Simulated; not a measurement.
# Rh2O4, PBE +U: a self-consistent calculation at fixed positions

Program: an electronic-structure code (development build), plane waves with its own PAW datasets. The cell is a known structure type with other elements put in, at an estimated volume. It was generated, and needn't be a real material.

## Input

Lengths are in Å, energies in eV and positions fractional. Keys for the starting density, mixing and convergence are left out.

```yaml
crystal:
  lattice:
    - [4.49966502, 0.0, 0.0]
    - [0.0, 4.49966502, 0.0]
    - [0.0, 0.0, 2.95786235]
  atoms:
    - { symbol: Rh, position: [0.0, 0.0, 0.0], spin: 5.0 }
    - { symbol: Rh, position: [0.5, 0.5, 0.5], spin: -5.0 }
    - { symbol: O, position: [0.304, 0.304, 0.0] }
    - { symbol: O, position: [0.696, 0.696, 0.0] }
    - { symbol: O, position: [0.804, 0.196, 0.5] }
    - { symbol: O, position: [0.196, 0.804, 0.5] }
kpoints:
  mp_grid: { grid: [4, 4, 6], shift: [0.5, 0.5, 0.0] }
magnetization:
  spin_polarized: true
scf:
  occupations: { method: gaussian, width: 0.0122 }
hamiltonian:
  pseudopotentials: { kind: paw }
  xc: pbe
  hubbard:
    projectors: all-electron-ortho-atomic
    sites: [{ species: Rh, l: d, u_eff: 2.58 }]
basis:
  ecutwfc: 420
```

## Result

- Free energy: -15066.2599 eV per cell, -2511.0433 eV per atom (its zero depends on the PAW datasets)
- Energy extrapolated to zero smearing: -15066.2597 eV per cell
- Valence electrons: 58
- k-points at the start of the run: 24
- Spin: collinear
- Total spin moment of the cell: about 0.8 μB

Electrons near each atom are the smooth valence density's integral over a sphere (radii in Å: Rh 1.40, O 0.95). The spheres may overlap, only waves up to 11 Å⁻¹ are summed, and the values aren't ionic charges. The spin moments are the program's own, from other spheres that don't overlap.

| Atom | Electrons | Spin moment, μB |
|---|---|---|
| Rh 1 | 17.29 | 0.17 |
| Rh 2 | 17.29 | 0.17 |
| O 3 | 5.76 | 0.09 |
| O 4 | 5.76 | 0.09 |
| O 5 | 5.76 | 0.09 |
| O 6 | 5.76 | 0.09 |

Long-wave Fourier components of the smooth valence density, as its integral over the cell times exp(-iG·r), in electrons:

| h k l | d, Å | Re | Im |
|---|---|---|---|
| 1 1 0 | 3.182 | 23.9 | 0.00 |
| 1 -1 0 | 3.182 | 23.9 | 0.00 |
| 0 1 1 | 2.472 | 12.5 | 0.00 |
| 0 1 -1 | 2.472 | 12.5 | 0.00 |
| 1 0 1 | 2.472 | 12.5 | 0.00 |
| 1 0 -1 | 2.472 | 12.5 | 0.00 |
| 0 2 0 | 2.250 | 5.03 | 0.00 |
| 2 0 0 | 2.250 | 5.03 | 0.00 |
| 1 1 1 | 2.166 | -11.7 | 0.00 |
| 1 1 -1 | 2.166 | -11.7 | 0.00 |
| 1 -1 1 | 2.166 | 11.7 | 0.00 |
| 1 -1 -1 | 2.166 | 11.7 | 0.00 |
| 1 2 0 | 2.012 | 7.20 | 0.00 |
| 1 -2 0 | 2.012 | -7.20 | 0.00 |

This state isn't known to be the ground state.
